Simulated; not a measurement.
# U2, r2SCAN: a self-consistent calculation at fixed positions

Program: an electronic-structure code (development build), plane waves with its own PAW datasets. The cell matches entry 4124713 of the Crystallography Open Database, at 1.000 times its volume per atom.

## Input

Lengths are in Å, energies in eV and positions fractional. Keys for the starting density, mixing and convergence are left out.

```yaml
crystal:
  lattice:
    - [1.426, 2.9325, 0.0]
    - [1.426, -2.9325, 0.0]
    - [0.0, 0.0, -4.945]
  atoms:
    - { symbol: U, position: [0.105, 0.895, 0.75] }
    - { symbol: U, position: [0.895, 0.105, 0.25] }
kpoints:
  mp_grid: { grid: [7, 7, 4], shift: [0.0, 0.0, 0.0] }
magnetization:
  spin_polarized: false
scf:
  occupations: { method: fermi_dirac }
hamiltonian:
  pseudopotentials: { kind: paw }
  xc: r2scan
basis:
  ecutwfc: 500
```

## Result

- Free energy: -28198.1303 eV per cell, -14099.0652 eV per atom (its zero depends on the PAW datasets)
- Energy extrapolated to zero smearing: -28198.0591 eV per cell
- Valence electrons: 28
- k-points at the start of the run: 48
- Spin: not polarised

Electrons near each atom are the smooth valence density's integral over a sphere (radii in Å: U 1.40). The spheres may overlap, only waves up to 11 Å⁻¹ are summed, and the values aren't ionic charges.

| Atom | Electrons |
|---|---|
| U 1 | 11.52 |
| U 2 | 11.52 |

Long-wave Fourier components of the smooth valence density, as the integral over the cell of the density times exp(-iG·r), in electrons:

| h k l | d, Å | Re | Im |
|---|---|---|---|
| 1 -1 0 | 2.933 | 2.63 | 0.00 |
| 0 1 0 | 2.565 | 6.32 | 0.00 |
| 1 0 0 | 2.565 | 6.32 | 0.00 |
| 1 -1 1 | 2.522 | 7.32 | 0.00 |
| 1 -1 -1 | 2.522 | -7.32 | 0.00 |
| 0 0 2 | 2.473 | -7.14 | 0.00 |
| 0 1 1 | 2.277 | -3.49 | 0.00 |
| 0 1 -1 | 2.277 | 3.49 | 0.00 |
| 1 0 1 | 2.277 | 3.49 | 0.00 |
| 1 0 -1 | 2.277 | -3.49 | 0.00 |
| 1 -1 2 | 1.890 | -0.69 | 0.00 |
| 1 -1 -2 | 1.890 | -0.69 | 0.00 |
| 0 1 2 | 1.780 | -1.66 | 0.00 |
| 0 1 -2 | 1.780 | -1.66 | 0.00 |

This state isn't known to be the ground state.
